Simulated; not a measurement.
# Ti2Te2, r2SCAN with spin-orbit coupling: a self-consistent calculation at fixed positions

Program: an electronic-structure code (development build), plane waves with its own PAW datasets. The cell matches entry 9008920 of the Crystallography Open Database, at 1.014 times its volume per atom.

## Input

Lengths are in Å, energies in eV and positions fractional. Keys for the starting density, mixing and convergence are left out.

```yaml
crystal:
  lattice:
    - [1.926044, 3.336005, 0.0]
    - [-1.926044, 3.336005, 0.0]
    - [0.0, 0.0, 6.420148]
  atoms:
    - { symbol: Ti, position: [0.0, 0.0, 0.0], spin: 1, spin_axis: [0.0, 0.0, 1.0] }
    - { symbol: Ti, position: [0.0, 0.0, 0.5], spin: 1, spin_axis: [0.0, 0.0, 1.0] }
    - { symbol: Te, position: [0.33333, 0.33334, 0.25] }
    - { symbol: Te, position: [0.66666, 0.66667, 0.75] }
kpoints:
  mp_grid: { grid: [5, 5, 3], shift: [0.0, 0.0, 0.5] }
magnetization:
  noncollinear: true
  spin_orbit: true
scf:
  occupations: { method: fermi_dirac }
hamiltonian:
  pseudopotentials: { kind: paw_fr }
  xc: r2scan
basis:
  ecutwfc: 500
```

## Result

- Free energy: -18976.7118 eV per cell, -4744.1779 eV per atom (its zero depends on the PAW datasets)
- Energy extrapolated to zero smearing: -18976.6558 eV per cell
- Valence electrons: 56
- k-points at the start of the run: 10
- Spin: spinor wavefunctions
- Total spin moment of the cell: about (0.0, 0.0, 2.1) μB

Electrons near each atom are the smooth valence density's integral over a sphere (radii in Å: Ti 1.40, Te 1.40). The spheres may overlap, only waves up to 11 Å⁻¹ are summed, and the values aren't ionic charges. The spin moments are the program's own, under a smooth weight round each atom that overlaps its neighbours', so an atom can show some of a neighbour's spin and they needn't add up to the total.

| Atom | Electrons | Spin moment (x, y, z), μB |
|---|---|---|
| Ti 1 | 10.99 | 0.00, 0.00, 0.78 |
| Ti 2 | 10.99 | 0.00, 0.00, 0.78 |
| Te 3 | 14.43 | 0.00, 0.00, 0.00 |
| Te 4 | 14.43 | 0.00, 0.00, 0.00 |

Long-wave Fourier components of the smooth valence density, as its integral over the cell times exp(-iG·r), in electrons:

| h k l | d, Å | Re | Im |
|---|---|---|---|
| 1 1 0 | 3.336 | 5.60 | 0.00 |
| 0 1 0 | 3.336 | 5.60 | 0.00 |
| 1 0 0 | 3.336 | 5.60 | 0.00 |
| 0 0 2 | 3.210 | -4.64 | 0.00 |
| 0 1 1 | 2.960 | -16.1 | 0.00 |
| 0 1 -1 | 2.960 | 16.1 | 0.00 |
| 1 0 1 | 2.960 | -16.1 | 0.00 |
| 1 0 -1 | 2.960 | 16.1 | 0.00 |
| 1 1 1 | 2.960 | 16.1 | 0.00 |
| 1 1 -1 | 2.960 | -16.1 | 0.00 |
| 0 1 2 | 2.313 | 18.6 | 0.00 |
| 0 1 -2 | 2.313 | 18.6 | 0.00 |
| 1 0 2 | 2.313 | 18.6 | 0.00 |
| 1 0 -2 | 2.313 | 18.6 | 0.00 |

This state isn't known to be the ground state.
